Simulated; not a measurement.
# H2Hf, a composed functional: a self-consistent calculation at fixed positions

Program: an electronic-structure code (development build), plane waves with its own PAW datasets. The cell is a known structure type with other elements put in, at an estimated volume. It was generated, and needn't be a real material.

## Input

Lengths are in Å, energies in eV and positions fractional. Keys for the starting density, mixing and convergence are left out.

```yaml
crystal:
  lattice:
    - [0.0, 2.54622, 2.54622]
    - [2.54622, 0.0, 2.54622]
    - [2.54622, 2.54622, 0.0]
  atoms:
    - { symbol: H, position: [0.25, 0.25, 0.25] }
    - { symbol: H, position: [0.75, 0.75, 0.75] }
    - { symbol: Hf, position: [0.0, 0.0, 0.0] }
kpoints:
  mp_grid: { grid: [6, 6, 6], shift: [0.0, 0.0, 0.0] }
magnetization:
  spin_polarized: false
scf:
  occupations: { method: fermi_dirac, width: 0.0537 }
  lower_state_search: "off"
hamiltonian:
  pseudopotentials: { kind: paw }
  xc: { exchange: r2scan, correlation: pbesol }
basis:
  ecutwfc: 500
```

## Result

- Free energy: -15778.3841 eV per cell, -5259.4614 eV per atom (its zero depends on the PAW datasets)
- Energy extrapolated to zero smearing: -15778.3777 eV per cell
- Valence electrons: 28
- k-points at the start of the run: 16
- Spin: not polarised

Electrons near each atom are the smooth valence density's integral over a sphere (radii in Å: H 0.66, Hf 1.40). The spheres may overlap, only waves up to 11 Å⁻¹ are summed, and the values aren't ionic charges.

| Atom | Electrons |
|---|---|
| H 1 | 0.69 |
| H 2 | 0.69 |
| Hf 3 | 23.74 |

Long-wave Fourier components of the smooth valence density, as its integral over the cell times exp(-iG·r), in electrons:

| h k l | d, Å | Re | Im |
|---|---|---|---|
| 0 0 1 | 2.940 | 17.0 | 0.00 |
| 0 1 0 | 2.940 | 17.0 | 0.00 |
| 1 0 0 | 2.940 | 17.0 | 0.00 |
| 1 1 1 | 2.940 | 17.0 | 0.00 |
| 0 1 1 | 2.546 | 14.2 | 0.00 |
| 1 0 1 | 2.546 | 14.2 | 0.00 |
| 1 1 0 | 2.546 | 14.2 | 0.00 |
| 0 1 -1 | 1.800 | 11.5 | 0.00 |
| 1 0 -1 | 1.800 | 11.5 | 0.00 |
| 1 1 2 | 1.800 | 11.5 | 0.00 |
| 1 2 1 | 1.800 | 11.5 | 0.00 |
| 1 -1 0 | 1.800 | 11.5 | 0.00 |
| 2 1 1 | 1.800 | 11.5 | 0.00 |
| 0 1 2 | 1.535 | 8.21 | 0.00 |

This state isn't known to be the ground state.
